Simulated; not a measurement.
# Au2Co4, HSE06: a self-consistent calculation at fixed positions

Program: an electronic-structure code (development build), plane waves with its own PAW datasets. The cell is a known structure type with other elements put in, at an estimated volume. It was generated, and needn't be a real material.

## Input

Lengths are in Å, energies in eV and positions fractional. Keys for the starting density, mixing and convergence are left out.

```yaml
crystal:
  lattice:
    - [0.0, 3.367231, 3.367231]
    - [3.367231, 0.0, 3.367231]
    - [3.367231, 3.367231, 0.0]
  atoms:
    - { symbol: Au, position: [0.0, 0.0, 0.0] }
    - { symbol: Au, position: [0.25, 0.25, 0.25] }
    - { symbol: Co, position: [0.625, 0.625, 0.625] }
    - { symbol: Co, position: [0.125, 0.625, 0.625] }
    - { symbol: Co, position: [0.625, 0.625, 0.125] }
    - { symbol: Co, position: [0.625, 0.125, 0.625] }
kpoints:
  mp_grid: { grid: [3, 3, 3], shift: [0, 0, 0] }
magnetization:
  spin_polarized: false
scf:
  occupations: { method: fermi_dirac, width: 0.1176 }
hamiltonian:
  pseudopotentials: { kind: paw }
  xc: hse06
basis:
  ecutwfc: 420
```

## Result

The hybrid ran on the mesh above. Its free energy and density were then corrected to a 5×5×5 mesh, by adding the change that a PBE run showed between the two meshes.

- Free energy: -46795.2684 eV per cell, -7799.2114 eV per atom (its zero depends on the PAW datasets)
- Valence electrons: 106
- k-points at the start of the run: 4
- Spin: not polarised

Electrons near each atom are the smooth valence density's integral over a sphere (radii in Å: Au 1.40, Co 1.39). The spheres may overlap, only waves up to 11 Å⁻¹ are summed, and the values aren't ionic charges.

| Atom | Electrons |
|---|---|
| Au 1 | 18.02 |
| Au 2 | 18.02 |
| Co 3 | 16.89 |
| Co 4 | 16.89 |
| Co 5 | 16.89 |
| Co 6 | 16.89 |

Long-wave Fourier components of the smooth valence density, as its integral over the cell times exp(-iG·r), in electrons:

| h k l | d, Å | Re | Im |
|---|---|---|---|
| 0 0 1 | 3.888 | -5.80 | 5.80 |
| 0 1 0 | 3.888 | -5.80 | 5.80 |
| 1 0 0 | 3.888 | -5.80 | 5.80 |
| 1 1 1 | 3.888 | -5.80 | -5.80 |
| 0 1 -1 | 2.381 | 18.3 | 0.00 |
| 1 0 -1 | 2.381 | 18.3 | 0.00 |
| 1 1 2 | 2.381 | 18.3 | 0.00 |
| 1 2 1 | 2.381 | 18.3 | 0.00 |
| 1 -1 0 | 2.381 | 18.3 | 0.00 |
| 2 1 1 | 2.381 | 18.3 | 0.00 |
| 0 1 2 | 2.030 | 21.0 | 21.0 |
| 0 2 1 | 2.030 | 21.0 | 21.0 |
| 1 0 2 | 2.030 | 21.0 | 21.0 |
| 1 1 -1 | 2.030 | 21.0 | -21.0 |

This state isn't known to be the ground state.
